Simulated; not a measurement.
# Ni5Tb, PBE: a self-consistent calculation at fixed positions

Program: an electronic-structure code (development build), plane waves with its own PAW datasets. The cell is a known structure type with other elements put in, at an estimated volume. It was generated, and needn't be a real material.

## Input

Lengths are in Å, energies in eV and positions fractional. Keys for the starting density, mixing and convergence are left out.

```yaml
crystal:
  lattice:
    - [2.424834, 4.199933, 0.0]
    - [-2.424834, 4.199933, 0.0]
    - [0.0, 0.0, 4.043051]
  atoms:
    - { symbol: Ni, position: [0.5, 0.5, 0.5] }
    - { symbol: Ni, position: [0.5, 0.0, 0.5] }
    - { symbol: Ni, position: [0.0, 0.5, 0.5] }
    - { symbol: Tb, position: [0.0, 0.0, 0.0] }
    - { symbol: Ni, position: [0.3333, 0.3334, 0.0] }
    - { symbol: Ni, position: [0.6666, 0.6667, 0.0] }
kpoints:
  mp_grid: { grid: [4, 4, 5], shift: [0.0, 0.0, 0.0] }
magnetization:
  spin_polarized: false
scf:
  occupations: { method: tetrahedron }
  lower_state_search: "off"
hamiltonian:
  pseudopotentials: { kind: paw }
  xc: pbe
basis:
  ecutwfc: 420
```

## Result

- Free energy: -39138.2484 eV per cell, -6523.0414 eV per atom (its zero depends on the PAW datasets)
- Valence electrons: 109
- k-points at the start of the run: 21
- Spin: not polarised

Electrons near each atom are the smooth valence density's integral over a sphere (radii in Å: Ni 1.38, Tb 1.40). The spheres may overlap, only waves up to 11 Å⁻¹ are summed, and the values aren't ionic charges.

| Atom | Electrons |
|---|---|
| Ni 1 | 17.91 |
| Ni 2 | 17.90 |
| Ni 3 | 17.90 |
| Tb 4 | 16.99 |
| Ni 5 | 17.89 |
| Ni 6 | 17.89 |

Long-wave Fourier components of the smooth valence density, as its integral over the cell times exp(-iG·r), in electrons:

| h k l | d, Å | Re | Im |
|---|---|---|---|
| 0 1 0 | 4.200 | -16.6 | 0.00 |
| 1 0 0 | 4.200 | -16.6 | 0.00 |
| 1 1 0 | 4.200 | -16.6 | 0.00 |
| 0 0 1 | 4.043 | -1.16 | 0.00 |
| 0 1 1 | 2.913 | 11.4 | 0.00 |
| 0 1 -1 | 2.913 | 11.4 | 0.00 |
| 1 0 1 | 2.913 | 11.4 | 0.00 |
| 1 0 -1 | 2.913 | 11.4 | 0.00 |
| 1 1 1 | 2.913 | 11.4 | 0.00 |
| 1 1 -1 | 2.913 | 11.4 | 0.00 |
| 1 -1 0 | 2.425 | 21.6 | 0.02 |
| 1 2 0 | 2.425 | 21.6 | -0.01 |
| 2 1 0 | 2.425 | 21.6 | 0.01 |
| 0 2 0 | 2.100 | 29.9 | 0.01 |

A later search on this cell and these settings reached a state 13 meV per atom lower, so the state above isn't the ground state.
